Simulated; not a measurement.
# Cs2Cl6Nb2, a composed functional: a self-consistent calculation at fixed positions

Program: an electronic-structure code (development build), plane waves with its own PAW datasets. The cell is a known structure type with other elements put in, at an estimated volume. It was generated, and needn't be a real material.

## Input

Lengths are in Å, energies in eV and positions fractional. Keys for the starting density, mixing and convergence are left out.

```yaml
crystal:
  lattice:
    - [3.720418, 6.443953, 0.0]
    - [-3.720418, 6.443953, 0.0]
    - [0.0, 0.0, 6.202408]
  atoms:
    - { symbol: Cs, position: [0.3333, 0.3334, 0.75] }
    - { symbol: Cs, position: [0.6666, 0.6667, 0.25] }
    - { symbol: Cl, position: [0.15754, 0.15754, 0.25] }
    - { symbol: Cl, position: [0.84246, 0.31508, 0.75] }
    - { symbol: Cl, position: [0.68492, 0.15754, 0.25] }
    - { symbol: Cl, position: [0.84246, 0.84246, 0.75] }
    - { symbol: Cl, position: [0.15754, 0.68492, 0.25] }
    - { symbol: Cl, position: [0.31508, 0.84246, 0.75] }
    - { symbol: Nb, position: [0.0, 0.0, 0.0] }
    - { symbol: Nb, position: [0.0, 0.0, 0.5] }
kpoints:
  mp_grid: { grid: [3, 3, 3], shift: [0.0, 0.0, 0.0] }
magnetization:
  spin_polarized: false
scf:
  occupations: { method: fermi_dirac, width: 0.0252 }
  lower_state_search: "off"
hamiltonian:
  pseudopotentials: { kind: paw }
  xc: { exchange: rpw86, correlation: lyp }
basis:
  ecutwfc: 420
```

## Result

- Free energy: -27214.2949 eV per cell, -2721.4295 eV per atom (its zero depends on the PAW datasets)
- Energy extrapolated to zero smearing: -27214.2591 eV per cell
- Valence electrons: 86
- k-points at the start of the run: 8
- Spin: not polarised

Electrons near each atom are the smooth valence density's integral over a sphere (radii in Å: Cs 1.40, Cl 1.28, Nb 1.40). The spheres may overlap, only waves up to 11 Å⁻¹ are summed, and the values aren't ionic charges.

| Atom | Electrons |
|---|---|
| Cs 1 | 6.64 |
| Cs 2 | 6.64 |
| Cl 3 | 6.29 |
| Cl 4 | 6.29 |
| Cl 5 | 6.29 |
| Cl 6 | 6.29 |
| Cl 7 | 6.29 |
| Cl 8 | 6.29 |
| Nb 9 | 11.32 |
| Nb 10 | 11.32 |

Long-wave Fourier components of the smooth valence density, as its integral over the cell times exp(-iG·r), in electrons:

| h k l | d, Å | Re | Im |
|---|---|---|---|
| 0 1 0 | 6.444 | 23.7 | 0.00 |
| 1 0 0 | 6.444 | 23.7 | 0.00 |
| 1 1 0 | 6.444 | 23.7 | 0.00 |
| 0 1 1 | 4.469 | 1.17 | 0.00 |
| 0 1 -1 | 4.469 | -1.17 | 0.00 |
| 1 0 1 | 4.469 | 1.17 | 0.00 |
| 1 0 -1 | 4.469 | -1.17 | 0.00 |
| 1 1 1 | 4.469 | -1.17 | 0.00 |
| 1 1 -1 | 4.469 | 1.17 | 0.00 |
| 1 -1 0 | 3.720 | 16.2 | 0.01 |
| 1 2 0 | 3.720 | 16.2 | 0.00 |
| 2 1 0 | 3.720 | 16.2 | 0.00 |
| 0 2 0 | 3.222 | -0.16 | 0.00 |
| 2 0 0 | 3.222 | -0.16 | 0.00 |

This state isn't known to be the ground state.
